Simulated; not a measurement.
# O8W2Os2, a composed functional: a self-consistent calculation at fixed positions

Program: an electronic-structure code (development build), plane waves with its own PAW datasets. The cell is a known structure type with other elements put in, at an estimated volume. It was generated, and needn't be a real material.

## Input

Lengths are in Å, energies in eV and positions fractional. Keys for the starting density, mixing and convergence are left out.

```yaml
crystal:
  lattice:
    - [4.701274, 0.0, 0.0]
    - [0.0, 5.725632, 0.0]
    - [0.0, 0.0, 4.984873]
  atoms:
    - { symbol: O, position: [0.254, 0.3757, 0.3939] }
    - { symbol: O, position: [0.746, 0.3757, 0.1061] }
    - { symbol: O, position: [0.746, 0.6243, 0.6061] }
    - { symbol: O, position: [0.254, 0.6243, 0.8939] }
    - { symbol: W, position: [0.0, 0.1773, 0.25] }
    - { symbol: W, position: [0.0, 0.8227, 0.75] }
    - { symbol: O, position: [0.2176, 0.108, 0.9321] }
    - { symbol: O, position: [0.7824, 0.108, 0.5679] }
    - { symbol: O, position: [0.7824, 0.892, 0.0679] }
    - { symbol: O, position: [0.2176, 0.892, 0.4321] }
    - { symbol: Os, position: [0.5, 0.6712, 0.25] }
    - { symbol: Os, position: [0.5, 0.3288, 0.75] }
kpoints:
  mp_grid: { grid: [4, 3, 4], shift: [0.5, 0.0, 0.5] }
magnetization:
  spin_polarized: false
scf:
  occupations: { method: fermi_dirac }
  lower_state_search: "off"
hamiltonian:
  pseudopotentials: { kind: paw }
  xc: { exchange: { pbe: 0.6, rpbe: 0.4 }, correlation: lyp }
basis:
  ecutwfc: 420
```

## Result

- Free energy: -48053.3670 eV per cell, -4004.4472 eV per atom (its zero depends on the PAW datasets)
- Energy extrapolated to zero smearing: -48053.2770 eV per cell
- Valence electrons: 108
- k-points at the start of the run: 16
- Spin: not polarised

Electrons near each atom are the smooth valence density's integral over a sphere (radii in Å: O 0.95, W 1.40, Os 1.40). The spheres may overlap, only waves up to 11 Å⁻¹ are summed, and the values aren't ionic charges.

| Atom | Electrons |
|---|---|
| O 1 | 5.83 |
| O 2 | 5.83 |
| O 3 | 5.83 |
| O 4 | 5.83 |
| W 5 | 13.63 |
| W 6 | 13.63 |
| O 7 | 5.83 |
| O 8 | 5.83 |
| O 9 | 5.83 |
| O 10 | 5.83 |
| Os 11 | 14.88 |
| Os 12 | 14.88 |

Long-wave Fourier components of the smooth valence density, as its integral over the cell times exp(-iG·r), in electrons:

| h k l | d, Å | Re | Im |
|---|---|---|---|
| 0 1 0 | 5.726 | -1.19 | 0.00 |
| 1 0 0 | 4.701 | -0.50 | 0.00 |
| 0 1 1 | 3.760 | -0.16 | 0.00 |
| 0 1 -1 | 3.760 | 0.16 | 0.00 |
| 1 1 0 | 3.633 | 21.0 | 0.00 |
| 1 -1 0 | 3.633 | 21.0 | 0.00 |
| 1 1 1 | 2.936 | -27.2 | 0.00 |
| 1 1 -1 | 2.936 | 26.9 | 0.00 |
| 1 -1 1 | 2.936 | 27.2 | 0.00 |
| 1 -1 -1 | 2.936 | -26.9 | 0.00 |
| 0 2 0 | 2.863 | -14.0 | 0.00 |
| 0 0 2 | 2.492 | -12.2 | 0.00 |
| 0 2 1 | 2.482 | -5.40 | 0.00 |
| 0 2 -1 | 2.482 | 5.40 | 0.00 |

This state isn't known to be the ground state.
